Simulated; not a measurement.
# O3BaZr, r2SCAN: a self-consistent calculation at fixed positions

Program: an electronic-structure code (development build), plane waves with its own PAW datasets. The cell is a known structure type with other elements put in, at an estimated volume, with no exact symmetry. It was generated, and needn't be a real material.

## Input

Lengths are in Å, energies in eV and positions fractional. Keys for the starting density, mixing and convergence are left out.

```yaml
crystal:
  lattice:
    - [4.2185291, 0.00529517, -0.01564307]
    - [0.00529517, 4.31103531, 0.01441767]
    - [-0.01564307, 0.01441767, 4.2529619]
  atoms:
    - { symbol: O, position: [0.024662, 0.522076, 0.481735] }
    - { symbol: O, position: [0.486151, 0.000549, 0.51269] }
    - { symbol: O, position: [0.487582, 0.477441, 0.988143] }
    - { symbol: Ba, position: [0.993078, 0.019706, 0.01314] }
    - { symbol: Zr, position: [0.52711, 0.51248, 0.478143] }
kpoints:
  mp_grid: { grid: [4, 4, 4], shift: [0.5, 0.0, 0.5] }
magnetization:
  spin_polarized: false
scf:
  occupations: { method: fermi_dirac }
  lower_state_search: "off"
hamiltonian:
  pseudopotentials: { kind: paw }
  xc: r2scan
basis:
  ecutwfc: 500
```

## Result

- Free energy: -11875.1074 eV per cell, -2375.0215 eV per atom (its zero depends on the PAW datasets)
- Energy extrapolated to zero smearing: -11875.1074 eV per cell
- Valence electrons: 40
- k-points at the start of the run: 32
- Spin: not polarised

Electrons near each atom are the smooth valence density's integral over a sphere (radii in Å: O 0.95, Ba 1.40, Zr 1.40). The spheres may overlap, only waves up to 11 Å⁻¹ are summed, and the values aren't ionic charges.

| Atom | Electrons |
|---|---|
| O 1 | 5.74 |
| O 2 | 5.71 |
| O 3 | 5.73 |
| Ba 4 | 7.34 |
| Zr 5 | 10.22 |

Long-wave Fourier components of the smooth valence density, as its integral over the cell times exp(-iG·r), in electrons:

| h k l | d, Å | Re | Im |
|---|---|---|---|
| 0 1 0 | 4.311 | -7.66 | -0.10 |
| 0 0 1 | 4.253 | -7.64 | -1.33 |
| 1 0 0 | 4.218 | -7.64 | -0.15 |
| 0 1 1 | 3.038 | 4.80 | -1.09 |
| 1 1 0 | 3.019 | 4.62 | 0.23 |
| 0 1 -1 | 3.017 | 4.45 | -3.24 |
| 1 -1 0 | 3.011 | 4.62 | -0.60 |
| 1 0 -1 | 3.006 | 4.46 | 0.63 |
| 1 0 1 | 2.984 | 4.65 | -0.80 |
| 1 -1 -1 | 2.469 | 9.32 | 1.20 |
| 1 1 -1 | 2.462 | 9.29 | 1.39 |
| 1 1 1 | 2.461 | 9.13 | 0.62 |
| 1 -1 1 | 2.446 | 9.24 | 0.44 |
| 0 2 0 | 2.155 | 14.8 | -0.90 |

This state isn't known to be the ground state.
